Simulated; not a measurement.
# GaRh3Sm, r2SCAN: a self-consistent calculation at fixed positions

Program: an electronic-structure code (development build), plane waves with its own PAW datasets. The cell is disordered. It was generated, and needn't be a real material.

## Input

Lengths are in Å, energies in eV and positions fractional. Keys for the starting density, mixing and convergence are left out.

```yaml
crystal:
  lattice:
    - [5.137195, -0.5413, -0.919318]
    - [0.104983, 3.779855, 0.37849]
    - [0.366548, 0.333113, 4.619107]
  atoms:
    - { symbol: Ga, position: [0.437869, 0.077717, 0.994724] }
    - { symbol: Rh, position: [0.703902, 0.590235, 0.100428] }
    - { symbol: Rh, position: [0.09753, 0.675491, 0.854621] }
    - { symbol: Rh, position: [0.717754, 0.942774, 0.538232] }
    - { symbol: Sm, position: [0.281955, 0.364143, 0.432214] }
kpoints:
  mp_grid: { grid: [4, 5, 4], shift: [0.5, 0.5, 0.5] }
magnetization:
  spin_polarized: false
scf:
  occupations: { method: cold, width: 0.1653 }
  lower_state_search: standard
hamiltonian:
  pseudopotentials: { kind: paw }
  xc: r2scan
basis:
  ecutwfc: 500
```

## Result

- Free energy: -31289.4880 eV per cell, -6257.8976 eV per atom (its zero depends on the PAW datasets)
- Energy extrapolated to zero smearing: -31289.5039 eV per cell
- Valence electrons: 80
- k-points at the start of the run: 40
- Spin: not polarised

Electrons near each atom are the smooth valence density's integral over a sphere (radii in Å: Ga 1.40, Rh 1.40, Sm 1.40). The spheres may overlap, only waves up to 11 Å⁻¹ are summed, and the values aren't ionic charges.

| Atom | Electrons |
|---|---|
| Ga 1 | 12.67 |
| Rh 2 | 16.45 |
| Rh 3 | 16.43 |
| Rh 4 | 16.23 |
| Sm 5 | 13.91 |

Long-wave Fourier components of the smooth valence density, as its integral over the cell times exp(-iG·r), in electrons:

| h k l | d, Å | Re | Im |
|---|---|---|---|
| 1 0 0 | 5.203 | -8.22 | 3.04 |
| 0 0 1 | 4.557 | 6.29 | 1.56 |
| 0 1 0 | 3.732 | -2.40 | 9.65 |
| 1 0 -1 | 3.592 | -7.37 | -11.2 |
| 1 0 1 | 3.285 | 3.72 | 7.94 |
| 0 1 1 | 3.153 | -15.1 | 15.8 |
| 1 -1 0 | 3.149 | 2.24 | -4.22 |
| 1 1 0 | 2.928 | -20.9 | 16.7 |
| 1 -1 -1 | 2.862 | -12.3 | -14.2 |
| 0 1 -1 | 2.680 | 0.96 | 1.55 |
| 2 0 0 | 2.601 | -14.1 | -8.98 |
| 1 1 1 | 2.556 | -12.4 | -10.7 |
| 1 -1 1 | 2.384 | -11.5 | -36.0 |
| 1 1 -1 | 2.380 | 10.1 | -15.1 |

This state isn't known to be the ground state.
